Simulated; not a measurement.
# Te2Rh, a composed functional: a self-consistent calculation at fixed positions

Program: an electronic-structure code (development build), plane waves with its own PAW datasets. The cell is a known structure type with other elements put in, at an estimated volume. It was generated, and needn't be a real material.

## Input

Lengths are in Å, energies in eV and positions fractional. Keys for the starting density, mixing and convergence are left out.

```yaml
crystal:
  lattice:
    - [1.96472188, 3.40299534, 0.0]
    - [-1.96472188, 3.40299534, 0.0]
    - [0.0, 0.0, 5.39092338]
  atoms:
    - { symbol: Te, position: [0.3333, 0.3334, 0.25] }
    - { symbol: Te, position: [0.6667, 0.6666, 0.75] }
    - { symbol: Rh, position: [0.0, 0.0, 0.0], spin: 1.0 }
kpoints:
  mp_grid: { grid: [3, 3, 2], shift: [0, 0, 0] }
magnetization:
  spin_polarized: true
scf:
  occupations: { method: fermi_dirac, width: 0.0591 }
hamiltonian:
  pseudopotentials: { kind: paw }
  xc: { exchange: pbe, correlation: pbe, exx: { coeff: 0.279 } }
basis:
  ecutwfc: 420
```

## Result

The hybrid ran on the mesh above. Its free energy and density were then corrected to a 5×5×4 mesh, by adding the change that a PBE run showed between the two meshes.

- Free energy: -20373.8132 eV per cell, -6791.2711 eV per atom (its zero depends on the PAW datasets)
- Valence electrons: 49
- k-points at the start of the run: 8
- Spin: collinear
- Total spin moment of the cell: about 0.1 μB

Electrons near each atom are the smooth valence density's integral over a sphere (radii in Å: Te 1.40, Rh 1.40). The spheres may overlap, only waves up to 11 Å⁻¹ are summed, and the values aren't ionic charges. The spin moments are the program's own, from other spheres that don't overlap.

| Atom | Electrons | Spin moment, μB |
|---|---|---|
| Te 1 | 14.10 | 0.03 |
| Te 2 | 14.10 | 0.03 |
| Rh 3 | 16.51 | -0.01 |

Long-wave Fourier components of the smooth valence density, as its integral over the cell times exp(-iG·r), in electrons:

| h k l | d, Å | Re | Im |
|---|---|---|---|
| 0 0 1 | 5.391 | 14.6 | 0.00 |
| 0 1 0 | 3.403 | 1.49 | 0.00 |
| 1 1 0 | 3.403 | 1.51 | 0.00 |
| 1 0 0 | 3.403 | 1.51 | 0.00 |
| 0 1 1 | 2.878 | -5.22 | 0.00 |
| 0 1 -1 | 2.878 | 25.9 | 0.00 |
| 1 0 1 | 2.878 | -5.25 | 0.00 |
| 1 0 -1 | 2.878 | 25.9 | 0.00 |
| 1 1 1 | 2.878 | 25.9 | 0.00 |
| 1 1 -1 | 2.878 | -5.25 | 0.00 |
| 0 0 2 | 2.696 | -7.19 | 0.00 |
| 0 1 2 | 2.113 | 13.6 | 0.00 |
| 0 1 -2 | 2.113 | 13.6 | 0.00 |
| 1 0 2 | 2.113 | 13.7 | 0.00 |

This state isn't known to be the ground state.
